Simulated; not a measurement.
# CoN4Ni2, PBE: a self-consistent calculation at fixed positions

Program: an electronic-structure code (development build), plane waves with its own PAW datasets. The cell is a known structure type with other elements put in, then strained and with its atoms displaced. It was generated, and needn't be a real material.

## Input

Lengths are in Å, energies in eV and positions fractional. Keys for the starting density, mixing and convergence are left out.

```yaml
crystal:
  lattice:
    - [-0.002223, 2.670765, 7.0e-06]
    - [3.005965, -1.337878, 4.200769]
    - [2.318267, -0.001945, -4.200571]
  atoms:
    - { symbol: Co, position: [0.98509, 0.98416, 0.987152] }
    - { symbol: "N", position: [0.318496, 0.6753, 0.948814] }
    - { symbol: "N", position: [0.564423, 0.250043, 0.986942] }
    - { symbol: "N", position: [0.111929, 0.232528, 0.459023] }
    - { symbol: "N", position: [0.949969, 0.741287, 0.543816] }
    - { symbol: Ni, position: [0.224297, 0.507463, 0.327927] }
    - { symbol: Ni, position: [0.708071, 0.489015, 0.730721] }
kpoints:
  mp_grid: { grid: [7, 4, 4], shift: [0.0, 0.0, 0.0] }
magnetization:
  spin_polarized: false
scf:
  occupations: { method: fermi_dirac }
  lower_state_search: "off"
hamiltonian:
  pseudopotentials: { kind: paw }
  xc: pbe
basis:
  ecutwfc: 420
```

## Result

- Free energy: -18333.7975 eV per cell, -2619.1139 eV per atom (its zero depends on the PAW datasets)
- Energy extrapolated to zero smearing: -18333.7075 eV per cell
- Valence electrons: 73
- k-points at the start of the run: 58
- Spin: not polarised

Electrons near each atom are the smooth valence density's integral over a sphere (radii in Å: Co 1.39, N 1.02, Ni 1.38). The spheres may overlap, only waves up to 11 Å⁻¹ are summed, and the values aren't ionic charges.

| Atom | Electrons |
|---|---|
| Co 1 | 17.82 |
| N 2 | 5.14 |
| N 3 | 4.82 |
| N 4 | 4.85 |
| N 5 | 5.09 |
| Ni 6 | 19.51 |
| Ni 7 | 19.94 |

Long-wave Fourier components of the smooth valence density, as its integral over the cell times exp(-iG·r), in electrons:

| h k l | d, Å | Re | Im |
|---|---|---|---|
| 0 1 0 | 4.661 | -18.3 | 0.67 |
| 0 0 1 | 4.329 | 5.29 | 4.55 |
| 0 1 -1 | 4.201 | 22.5 | 1.87 |
| 0 1 1 | 2.653 | 16.8 | -0.41 |
| 1 -1 0 | 2.568 | 11.2 | -1.29 |
| 1 0 0 | 2.567 | 11.2 | -1.66 |
| 0 2 -1 | 2.564 | 7.06 | -0.08 |
| 0 1 -2 | 2.397 | 27.2 | 6.57 |
| 1 0 -1 | 2.334 | 24.0 | 8.85 |
| 1 -1 1 | 2.332 | 28.8 | 0.58 |
| 0 2 0 | 2.330 | 24.7 | -0.34 |
| 0 0 2 | 2.165 | 1.30 | 9.95 |
| 1 -1 -1 | 2.103 | -14.0 | -7.71 |
| 0 2 -2 | 2.100 | -15.8 | -7.94 |

This state isn't known to be the ground state.
